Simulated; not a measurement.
# Mn2Si2Hf, PBE: a self-consistent calculation at fixed positions

Program: an electronic-structure code (development build), plane waves with its own PAW datasets. The cell is a known structure type with other elements put in, then strained and with its atoms displaced. It was generated, and needn't be a real material.

## Input

Lengths are in Å, energies in eV and positions fractional. Keys for the starting density, mixing and convergence are left out.

```yaml
crystal:
  lattice:
    - [0.004238, 3.847391, -0.015731]
    - [3.882168, 0.004238, -0.002686]
    - [1.946667, 1.946102, -4.999141]
  atoms:
    - { symbol: Mn, position: [0.750957, 0.26396, 0.490981] }
    - { symbol: Mn, position: [0.250905, 0.760621, 0.495212] }
    - { symbol: Si, position: [0.392724, 0.376619, 0.233627] }
    - { symbol: Si, position: [0.616724, 0.617595, 0.764167] }
    - { symbol: Hf, position: [0.991301, 0.00085, 0.004241] }
kpoints:
  mp_grid: { grid: [5, 5, 4], shift: [0.0, 0.0, 0.0] }
magnetization:
  spin_polarized: false
scf:
  occupations: { method: fermi_dirac }
  lower_state_search: "off"
hamiltonian:
  pseudopotentials: { kind: paw }
  xc: pbe
basis:
  ecutwfc: 420
```

## Result

- Free energy: -24792.8261 eV per cell, -4958.5652 eV per atom (its zero depends on the PAW datasets)
- Energy extrapolated to zero smearing: -24792.7110 eV per cell
- Valence electrons: 64
- k-points at the start of the run: 51
- Spin: not polarised

Electrons near each atom are the smooth valence density's integral over a sphere (radii in Å: Mn 1.40, Si 1.40, Hf 1.40). The spheres may overlap, only waves up to 11 Å⁻¹ are summed, and the values aren't ionic charges.

| Atom | Electrons |
|---|---|
| Mn 1 | 14.95 |
| Mn 2 | 14.95 |
| Si 3 | 4.00 |
| Si 4 | 3.90 |
| Hf 5 | 23.78 |

Long-wave Fourier components of the smooth valence density, as its integral over the cell times exp(-iG·r), in electrons:

| h k l | d, Å | Re | Im |
|---|---|---|---|
| 0 0 1 | 4.990 | -3.60 | -1.72 |
| 0 1 1 | 3.620 | 16.7 | -0.68 |
| 0 1 0 | 3.616 | 16.6 | -0.14 |
| 1 0 1 | 3.600 | 17.2 | 0.62 |
| 1 0 0 | 3.580 | 16.7 | 1.13 |
| 1 1 1 | 2.736 | -1.73 | 1.15 |
| 1 -1 0 | 2.730 | -1.73 | -0.52 |
| 0 1 2 | 2.528 | 16.2 | -0.86 |
| 1 0 2 | 2.527 | 15.5 | -0.04 |
| 0 1 -1 | 2.524 | 16.4 | 0.29 |
| 1 0 -1 | 2.506 | 15.5 | 1.22 |
| 0 0 2 | 2.495 | 32.1 | 0.77 |
| 1 1 2 | 2.406 | 32.4 | 0.01 |
| 1 -1 1 | 2.400 | 32.1 | 2.52 |

This state isn't known to be the ground state.
